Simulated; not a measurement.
# Ti8P8, PBEsol +U: a self-consistent calculation at fixed positions

Program: an electronic-structure code (development build), plane waves with its own PAW datasets. The cell matches entry 9008969 of the Crystallography Open Database, at 0.967 times its volume per atom.

## Input

Lengths are in Å, energies in eV and positions fractional. Keys for the starting density, mixing and convergence are left out.

```yaml
crystal:
  lattice:
    - [1.73679348, 3.00821728, 0.0]
    - [5.21038045, -3.00821728, 0.0]
    - [0.0, 0.0, 11.61817445]
  atoms:
    - { symbol: Ti, position: [0.0, 0.33333, 0.125] }
    - { symbol: Ti, position: [0.5, 0.83333, 0.125] }
    - { symbol: Ti, position: [0.499995, 0.166665, 0.625] }
    - { symbol: Ti, position: [0.999995, 0.666665, 0.625] }
    - { symbol: Ti, position: [0.0, 0.33333, 0.375] }
    - { symbol: Ti, position: [0.5, 0.83333, 0.375] }
    - { symbol: Ti, position: [5.0e-06, 0.666665, 0.875] }
    - { symbol: Ti, position: [0.500005, 0.166665, 0.875] }
    - { symbol: P, position: [0.0, 0.0, 0.0] }
    - { symbol: P, position: [0.5, 0.5, 0.0] }
    - { symbol: P, position: [0.0, 0.0, 0.5] }
    - { symbol: P, position: [0.5, 0.5, 0.5] }
    - { symbol: P, position: [0.0, 0.66667, 0.25] }
    - { symbol: P, position: [0.5, 0.16667, 0.25] }
    - { symbol: P, position: [5.0e-06, 0.333335, 0.75] }
    - { symbol: P, position: [0.500005, 0.833335, 0.75] }
kpoints:
  mp_grid: { grid: [5, 3, 2], shift: [0.0, 0.0, 0.5] }
magnetization:
  spin_polarized: false
scf:
  occupations: { method: fermi_dirac }
hamiltonian:
  pseudopotentials: { kind: paw }
  xc: pbesol
  hubbard:
    projectors: atomic
    sites: [{ species: Ti, l: d, u: 1.96, j: 0.82 }]
basis:
  ecutwfc: 420
```

## Result

- Free energy: -25720.4132 eV per cell, -1607.5258 eV per atom (its zero depends on the PAW datasets)
- Energy extrapolated to zero smearing: -25720.2710 eV per cell
- Valence electrons: 136
- k-points at the start of the run: 6
- Spin: not polarised

Electrons near each atom are the smooth valence density's integral over a sphere (radii in Å: Ti 1.40, P 1.39). The spheres may overlap, only waves up to 11 Å⁻¹ are summed, and the values aren't ionic charges.

| Atom | Electrons |
|---|---|
| Ti 1 | 11.20 |
| Ti 2 | 11.20 |
| Ti 3 | 11.20 |
| Ti 4 | 11.20 |
| Ti 5 | 11.20 |
| Ti 6 | 11.20 |
| Ti 7 | 11.20 |
| Ti 8 | 11.20 |
| P 9 | 4.89 |
| P 10 | 4.89 |
| P 11 | 4.89 |
| P 12 | 4.89 |
| P 13 | 4.88 |
| P 14 | 4.88 |
| P 15 | 4.88 |
| P 16 | 4.88 |

Eigenvalues of the Hubbard occupation matrices (for one spin):

- Ti 1 3d: 0.35 0.35 0.42 0.53 0.53
- Ti 2 3d: 0.35 0.35 0.42 0.53 0.53
- Ti 3 3d: 0.35 0.35 0.42 0.53 0.53
- Ti 4 3d: 0.35 0.35 0.42 0.53 0.53
- Ti 5 3d: 0.35 0.35 0.42 0.53 0.53
- Ti 6 3d: 0.35 0.35 0.42 0.53 0.53
- Ti 7 3d: 0.35 0.35 0.42 0.53 0.53
- Ti 8 3d: 0.35 0.35 0.42 0.53 0.53

Long-wave Fourier components of the smooth valence density, as its integral over the cell times exp(-iG·r), in electrons:

| h k l | d, Å | Re | Im |
|---|---|---|---|
| 0 0 2 | 5.809 | -0.10 | 0.00 |
| 1 -1 0 | 3.008 | -25.6 | 0.00 |
| 1 1 0 | 3.008 | -25.6 | 0.00 |
| 0 2 0 | 3.008 | -25.6 | 0.00 |
| 1 -1 1 | 2.912 | 29.1 | 0.00 |
| 1 -1 -1 | 2.912 | -29.1 | 0.00 |
| 1 1 1 | 2.912 | -29.1 | 0.00 |
| 1 1 -1 | 2.912 | 29.1 | 0.00 |
| 0 2 1 | 2.912 | 29.1 | 0.00 |
| 0 2 -1 | 2.912 | -29.1 | 0.00 |
| 0 0 4 | 2.905 | -43.0 | 0.00 |
| 1 1 2 | 2.671 | 8.08 | 0.00 |
| 1 1 -2 | 2.671 | 8.08 | 0.00 |
| 1 -1 2 | 2.671 | 8.08 | 0.00 |

This state isn't known to be the ground state.
